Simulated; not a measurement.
# Zr3Pd3Mo3, BLYP: a self-consistent calculation at fixed positions

Program: an electronic-structure code (development build), plane waves with its own PAW datasets. The cell is a known structure type with other elements put in, at an estimated volume. It was generated, and needn't be a real material.

## Input

Lengths are in Å, energies in eV and positions fractional. Keys for the starting density, mixing and convergence are left out.

```yaml
crystal:
  lattice:
    - [3.463286, 5.998584, 0.0]
    - [-3.463286, 5.998584, 0.0]
    - [0.0, 0.0, 3.704492]
  atoms:
    - { symbol: Zr, position: [0.58362, 0.41638, 0.5] }
    - { symbol: Zr, position: [0.41638, 0.0, 0.5] }
    - { symbol: Zr, position: [0.0, 0.58362, 0.5] }
    - { symbol: Pd, position: [0.0, 0.0, 0.5] }
    - { symbol: Mo, position: [0.2375, 0.7625, 0.0] }
    - { symbol: Mo, position: [0.7625, 0.0, 0.0] }
    - { symbol: Mo, position: [0.0, 0.2375, 0.0] }
    - { symbol: Pd, position: [0.3333, 0.3334, 0.0] }
    - { symbol: Pd, position: [0.6667, 0.6666, 0.0] }
kpoints:
  mp_grid: { grid: [3, 3, 5], shift: [0.0, 0.0, 0.5] }
magnetization:
  spin_polarized: false
scf:
  occupations: { method: fermi_dirac }
  lower_state_search: "off"
hamiltonian:
  pseudopotentials: { kind: paw }
  xc: blyp
basis:
  ecutwfc: 420
```

## Result

- Free energy: -48458.9420 eV per cell, -5384.3269 eV per atom (its zero depends on the PAW datasets)
- Energy extrapolated to zero smearing: -48458.7693 eV per cell
- Valence electrons: 132
- k-points at the start of the run: 12
- Spin: not polarised

Electrons near each atom are the smooth valence density's integral over a sphere (radii in Å: Zr 1.40, Pd 1.40, Mo 1.40). The spheres may overlap, only waves up to 11 Å⁻¹ are summed, and the values aren't ionic charges.

| Atom | Electrons |
|---|---|
| Zr 1 | 10.13 |
| Zr 2 | 10.13 |
| Zr 3 | 10.13 |
| Pd 4 | 18.12 |
| Mo 5 | 12.87 |
| Mo 6 | 12.87 |
| Mo 7 | 12.87 |
| Pd 8 | 17.70 |
| Pd 9 | 17.70 |

Long-wave Fourier components of the smooth valence density, as its integral over the cell times exp(-iG·r), in electrons:

| h k l | d, Å | Re | Im |
|---|---|---|---|
| 0 1 0 | 5.999 | 6.58 | 0.00 |
| 1 0 0 | 5.999 | 6.60 | 0.00 |
| 1 1 0 | 5.999 | 6.60 | 0.00 |
| 0 0 1 | 3.704 | 19.5 | 0.00 |
| 1 2 0 | 3.463 | 22.7 | 3.30 |
| 1 -1 0 | 3.463 | 22.7 | 3.30 |
| 2 1 0 | 3.463 | 22.7 | -3.30 |
| 0 1 1 | 3.152 | -10.2 | 0.00 |
| 0 1 -1 | 3.152 | -10.2 | 0.00 |
| 1 0 1 | 3.152 | -10.2 | 0.00 |
| 1 0 -1 | 3.152 | -10.2 | 0.00 |
| 1 1 1 | 3.152 | -10.2 | 0.00 |
| 1 1 -1 | 3.152 | -10.2 | 0.00 |
| 0 2 0 | 2.999 | 4.19 | 0.00 |

This state isn't known to be the ground state.
